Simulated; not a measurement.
# Rb2Al2F8, r2SCAN: a self-consistent calculation at fixed positions

Program: an electronic-structure code (development build), plane waves with its own PAW datasets. The cell matches entry 1000454 of the Crystallography Open Database, at 1.041 times its volume per atom.

## Input

Lengths are in Å, energies in eV and positions fractional. Keys for the starting density, mixing and convergence are left out.

```yaml
crystal:
  lattice:
    - [5.207443, 0.0, 0.0]
    - [0.0, 5.207443, 0.0]
    - [0.0, 0.0, 6.37685]
  atoms:
    - { symbol: Rb, position: [0.0, 0.5, 0.5] }
    - { symbol: Rb, position: [0.5, 0.0, 0.5] }
    - { symbol: Al, position: [0.0, 0.0, 0.0] }
    - { symbol: Al, position: [0.5, 0.5, 0.0] }
    - { symbol: F, position: [0.2801, 0.2199, 0.0] }
    - { symbol: F, position: [0.7801, 0.2801, 0.0] }
    - { symbol: F, position: [0.7199, 0.7801, 0.0] }
    - { symbol: F, position: [0.2199, 0.7199, 0.0] }
    - { symbol: F, position: [0.0, 0.0, 0.2771] }
    - { symbol: F, position: [0.5, 0.5, 0.7229] }
    - { symbol: F, position: [0.0, 0.0, 0.7229] }
    - { symbol: F, position: [0.5, 0.5, 0.2771] }
kpoints:
  mp_grid: { grid: [4, 4, 3], shift: [0.5, 0.5, 0.5] }
magnetization:
  spin_polarized: false
scf:
  occupations: { method: fermi_dirac }
  lower_state_search: "off"
hamiltonian:
  pseudopotentials: { kind: paw }
  xc: r2scan
basis:
  ecutwfc: 500
```

## Result

- Free energy: -14135.4299 eV per cell, -1177.9525 eV per atom (its zero depends on the PAW datasets)
- Energy extrapolated to zero smearing: -14135.4299 eV per cell
- Valence electrons: 80
- k-points at the start of the run: 6
- Spin: not polarised

Electrons near each atom are the smooth valence density's integral over a sphere (radii in Å: Rb 1.40, Al 1.40, F 0.96). The spheres may overlap, only waves up to 11 Å⁻¹ are summed, and the values aren't ionic charges.

| Atom | Electrons |
|---|---|
| Rb 1 | 7.45 |
| Rb 2 | 7.45 |
| Al 3 | 4.39 |
| Al 4 | 4.39 |
| F 5 | 6.83 |
| F 6 | 6.83 |
| F 7 | 6.83 |
| F 8 | 6.83 |
| F 9 | 6.80 |
| F 10 | 6.80 |
| F 11 | 6.80 |
| F 12 | 6.80 |

Long-wave Fourier components of the smooth valence density, as its integral over the cell times exp(-iG·r), in electrons:

| h k l | d, Å | Re | Im |
|---|---|---|---|
| 0 0 1 | 6.377 | 11.4 | 0.00 |
| 1 1 0 | 3.682 | 14.5 | 0.00 |
| 1 -1 0 | 3.682 | 14.5 | 0.00 |
| 1 1 1 | 3.189 | 5.21 | 0.00 |
| 1 1 -1 | 3.189 | 5.21 | 0.00 |
| 1 -1 1 | 3.189 | 5.21 | 0.00 |
| 1 -1 -1 | 3.189 | 5.21 | 0.00 |
| 0 0 2 | 3.188 | 11.0 | 0.00 |
| 0 2 0 | 2.604 | 8.61 | 0.00 |
| 2 0 0 | 2.604 | 8.61 | 0.00 |
| 0 2 1 | 2.410 | -26.8 | 0.00 |
| 0 2 -1 | 2.410 | -26.8 | 0.00 |
| 2 0 1 | 2.410 | -26.8 | 0.00 |
| 2 0 -1 | 2.410 | -26.8 | 0.00 |

This state isn't known to be the ground state.
